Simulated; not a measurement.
# F6TiRb2K, r2SCAN: a self-consistent calculation at fixed positions

Program: an electronic-structure code (development build), plane waves with its own PAW datasets. The cell matches entry 1540114 of the Crystallography Open Database, at 1.032 times its volume per atom.

## Input

Lengths are in Å, energies in eV and positions fractional. Keys for the starting density, mixing and convergence are left out.

```yaml
crystal:
  lattice:
    - [0.0, 4.50243409, 4.50243409]
    - [4.50243409, 0.0, 4.50243409]
    - [4.50243409, 4.50243409, 0.0]
  atoms:
    - { symbol: F, position: [0.7807, 0.2193, 0.2193] }
    - { symbol: F, position: [0.2193, 0.7807, 0.2193] }
    - { symbol: F, position: [0.2193, 0.7807, 0.7807] }
    - { symbol: F, position: [0.7807, 0.2193, 0.7807] }
    - { symbol: F, position: [0.2193, 0.2193, 0.7807] }
    - { symbol: F, position: [0.7807, 0.7807, 0.2193] }
    - { symbol: Ti, position: [0.0, 0.0, 0.0] }
    - { symbol: Rb, position: [0.25, 0.25, 0.25] }
    - { symbol: Rb, position: [0.75, 0.75, 0.75] }
    - { symbol: K, position: [0.5, 0.5, 0.5] }
kpoints:
  mp_grid: { grid: [4, 4, 4], shift: [0.0, 0.0, 0.0] }
magnetization:
  spin_polarized: false
scf:
  occupations: { method: fermi_dirac }
  lower_state_search: "off"
hamiltonian:
  pseudopotentials: { kind: paw }
  xc: r2scan
basis:
  ecutwfc: 500
```

## Result

- Free energy: -15476.8128 eV per cell, -1547.6813 eV per atom (its zero depends on the PAW datasets)
- Energy extrapolated to zero smearing: -15476.6792 eV per cell
- Valence electrons: 81
- k-points at the start of the run: 8
- Spin: not polarised

Electrons near each atom are the smooth valence density's integral over a sphere (radii in Å: F 0.96, Ti 1.40, Rb 1.40, K 1.40). The spheres may overlap, only waves up to 11 Å⁻¹ are summed, and the values aren't ionic charges.

| Atom | Electrons |
|---|---|
| F 1 | 6.74 |
| F 2 | 6.74 |
| F 3 | 6.74 |
| F 4 | 6.74 |
| F 5 | 6.74 |
| F 6 | 6.74 |
| Ti 7 | 11.58 |
| Rb 8 | 7.44 |
| Rb 9 | 7.44 |
| K 10 | 7.91 |

Long-wave Fourier components of the smooth valence density, as its integral over the cell times exp(-iG·r), in electrons:

| h k l | d, Å | Re | Im |
|---|---|---|---|
| 0 0 1 | 5.199 | 10.1 | 0.00 |
| 0 1 0 | 5.199 | 10.1 | 0.00 |
| 1 0 0 | 5.199 | 10.1 | 0.00 |
| 1 1 1 | 5.199 | 10.1 | 0.00 |
| 0 1 1 | 4.502 | 17.4 | 0.00 |
| 1 0 1 | 4.502 | 17.4 | 0.00 |
| 1 1 0 | 4.502 | 17.4 | 0.00 |
| 1 2 1 | 3.184 | 12.0 | 0.00 |
| 2 1 1 | 3.184 | 12.0 | 0.00 |
| 0 1 -1 | 3.184 | 12.0 | 0.00 |
| 1 0 -1 | 3.184 | 12.0 | 0.00 |
| 1 1 2 | 3.184 | 12.0 | 0.00 |
| 1 -1 0 | 3.184 | 12.0 | 0.00 |
| 0 1 2 | 2.715 | 0.32 | 0.00 |

This state isn't known to be the ground state.
